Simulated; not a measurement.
# Ta4F6O4, PBE: a self-consistent calculation at fixed positions

Program: an electronic-structure code (development build), plane waves with its own PAW datasets. The cell is a known structure type with other elements put in, then strained and with its atoms displaced. It was generated, and needn't be a real material.

## Input

Lengths are in Å, energies in eV and positions fractional. Keys for the starting density, mixing and convergence are left out.

```yaml
crystal:
  lattice:
    - [5.224075, 0.191003, -0.102296]
    - [0.177032, 5.99156, -0.039247]
    - [-2.570546, -2.460947, 6.179798]
  atoms:
    - { symbol: Ta, position: [0.584008, 0.684919, 0.676402] }
    - { symbol: Ta, position: [0.410975, 0.315259, 0.32014] }
    - { symbol: Ta, position: [0.928357, 0.806396, 0.31441] }
    - { symbol: Ta, position: [0.087664, 0.191325, 0.689319] }
    - { symbol: F, position: [0.884277, 0.746028, 0.994771] }
    - { symbol: F, position: [0.105761, 0.247905, 0.004266] }
    - { symbol: F, position: [0.425494, 0.03319, 0.784432] }
    - { symbol: F, position: [0.575432, 0.976784, 0.215266] }
    - { symbol: F, position: [0.336576, 0.523677, 0.802991] }
    - { symbol: F, position: [0.664905, 0.470021, 0.195883] }
    - { symbol: O, position: [0.763027, 0.352561, 0.599888] }
    - { symbol: O, position: [0.226912, 0.645778, 0.392321] }
    - { symbol: O, position: [0.852998, 0.854411, 0.586184] }
    - { symbol: O, position: [0.157175, 0.136753, 0.406334] }
kpoints:
  mp_grid: { grid: [4, 3, 3], shift: [0.0, 0.5, 0.0] }
magnetization:
  spin_polarized: false
scf:
  occupations: { method: fermi_dirac, width: 0.0198 }
  lower_state_search: "off"
hamiltonian:
  pseudopotentials: { kind: paw }
  xc: pbe
basis:
  ecutwfc: 420
```

## Result

- Free energy: -46858.9501 eV per cell, -3347.0679 eV per atom (its zero depends on the PAW datasets)
- Energy extrapolated to zero smearing: -46858.9488 eV per cell
- Valence electrons: 118
- k-points at the start of the run: 19
- Spin: not polarised

Electrons near each atom are the smooth valence density's integral over a sphere (radii in Å: Ta 1.40, F 0.96, O 0.95). The spheres may overlap, only waves up to 11 Å⁻¹ are summed, and the values aren't ionic charges.

| Atom | Electrons |
|---|---|
| Ta 1 | 11.30 |
| Ta 2 | 11.36 |
| Ta 3 | 11.88 |
| Ta 4 | 11.67 |
| F 5 | 6.75 |
| F 6 | 6.75 |
| F 7 | 6.78 |
| F 8 | 6.76 |
| F 9 | 6.70 |
| F 10 | 6.70 |
| O 11 | 5.83 |
| O 12 | 5.90 |
| O 13 | 5.71 |
| O 14 | 5.71 |

Long-wave Fourier components of the smooth valence density, as its integral over the cell times exp(-iG·r), in electrons:

| h k l | d, Å | Re | Im |
|---|---|---|---|
| 0 0 1 | 6.114 | -15.5 | -0.42 |
| 0 1 0 | 5.568 | -0.81 | -0.45 |
| 0 1 -1 | 5.160 | -2.55 | -0.60 |
| 1 0 -1 | 4.800 | -4.36 | 1.11 |
| 1 0 0 | 4.797 | -0.32 | -0.84 |
| 1 1 -1 | 4.059 | -33.5 | 0.03 |
| 1 -1 0 | 3.801 | 29.6 | -1.62 |
| 0 1 1 | 3.526 | -0.14 | -0.64 |
| 1 1 0 | 3.487 | -10.2 | 0.45 |
| 1 -1 -1 | 3.322 | 12.0 | -0.06 |
| 1 1 -2 | 3.284 | 23.9 | -0.54 |
| 0 1 -2 | 3.221 | 0.34 | 0.66 |
| 1 0 -2 | 3.213 | -0.99 | 0.79 |
| 1 0 1 | 3.211 | 3.62 | -0.09 |

This state isn't known to be the ground state.
